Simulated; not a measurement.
# Mg2Bi2CaPb2Br2F2, r2SCAN: a self-consistent calculation at fixed positions

Program: an electronic-structure code (development build), plane waves with its own PAW datasets. The cell is a stack of two films. It was generated, and needn't be a real material.

## Input

Lengths are in Å, energies in eV and positions fractional. Keys for the starting density, mixing and convergence are left out.

```yaml
crystal:
  lattice:
    - [7.556735, 0.067532, -0.057604]
    - [-0.039405, -4.429695, -0.059048]
    - [-0.067354, 0.118326, 8.9997]
  atoms:
    - { symbol: Mg, position: [0.74698, 0.797495, 0.08016] }
    - { symbol: Mg, position: [0.480397, 0.318975, 0.241566] }
    - { symbol: Bi, position: [0.340996, 0.810792, 0.094566] }
    - { symbol: Bi, position: [0.853118, 0.343296, 0.25058] }
    - { symbol: Ca, position: [0.10686, 0.787787, 0.408311] }
    - { symbol: Pb, position: [0.385017, 0.912275, 0.603091] }
    - { symbol: Pb, position: [0.001571, 0.436238, 0.84204] }
    - { symbol: Br, position: [0.854583, 0.921647, 0.614887] }
    - { symbol: Br, position: [0.554557, 0.397702, 0.826317] }
    - { symbol: F, position: [0.182567, 0.894681, 0.830082] }
    - { symbol: F, position: [0.195074, 0.392968, 0.610702] }
kpoints:
  mp_grid: { grid: [3, 4, 2], shift: [0.5, 0.0, 0.0] }
magnetization:
  spin_polarized: false
scf:
  occupations: { method: gaussian, width: 0.0266 }
  lower_state_search: "off"
hamiltonian:
  pseudopotentials: { kind: paw }
  xc: r2scan
basis:
  ecutwfc: 500
```

## Result

- Free energy: -61547.3694 eV per cell, -5595.2154 eV per atom (its zero depends on the PAW datasets)
- Energy extrapolated to zero smearing: -61547.3691 eV per cell
- Valence electrons: 116
- k-points at the start of the run: 14
- Spin: not polarised

Electrons near each atom are the smooth valence density's integral over a sphere (radii in Å: Mg 1.40, Bi 1.40, Ca 1.40, Pb 1.40, Br 1.40, F 0.96). The spheres may overlap, only waves up to 11 Å⁻¹ are summed, and the values aren't ionic charges.

| Atom | Electrons |
|---|---|
| Mg 1 | 8.85 |
| Mg 2 | 8.93 |
| Bi 3 | 12.91 |
| Bi 4 | 13.05 |
| Ca 5 | 8.47 |
| Pb 6 | 11.79 |
| Pb 7 | 11.74 |
| Br 8 | 6.12 |
| Br 9 | 6.05 |
| F 10 | 6.68 |
| F 11 | 6.68 |

Long-wave Fourier components of the smooth valence density, as its integral over the cell times exp(-iG·r), in electrons:

| h k l | d, Å | Re | Im |
|---|---|---|---|
| 0 0 1 | 8.996 | 5.56 | -2.00 |
| 1 0 0 | 7.555 | 4.51 | -11.8 |
| 1 0 -1 | 5.830 | -17.8 | 1.07 |
| 1 0 1 | 5.742 | 9.83 | 15.7 |
| 0 0 2 | 4.498 | -13.8 | -13.7 |
| 0 1 0 | 4.428 | -1.66 | 9.02 |
| 0 1 -1 | 4.016 | -3.03 | 1.49 |
| 0 1 1 | 3.932 | -8.59 | 7.55 |
| 1 0 -2 | 3.892 | -0.15 | -28.0 |
| 1 -1 0 | 3.851 | -22.0 | -7.58 |
| 1 0 2 | 3.839 | -4.24 | 12.3 |
| 1 1 0 | 3.790 | 2.83 | -10.5 |
| 2 0 0 | 3.778 | -1.84 | 15.4 |
| 1 -1 1 | 3.560 | -5.76 | 2.24 |

This state isn't known to be the ground state.
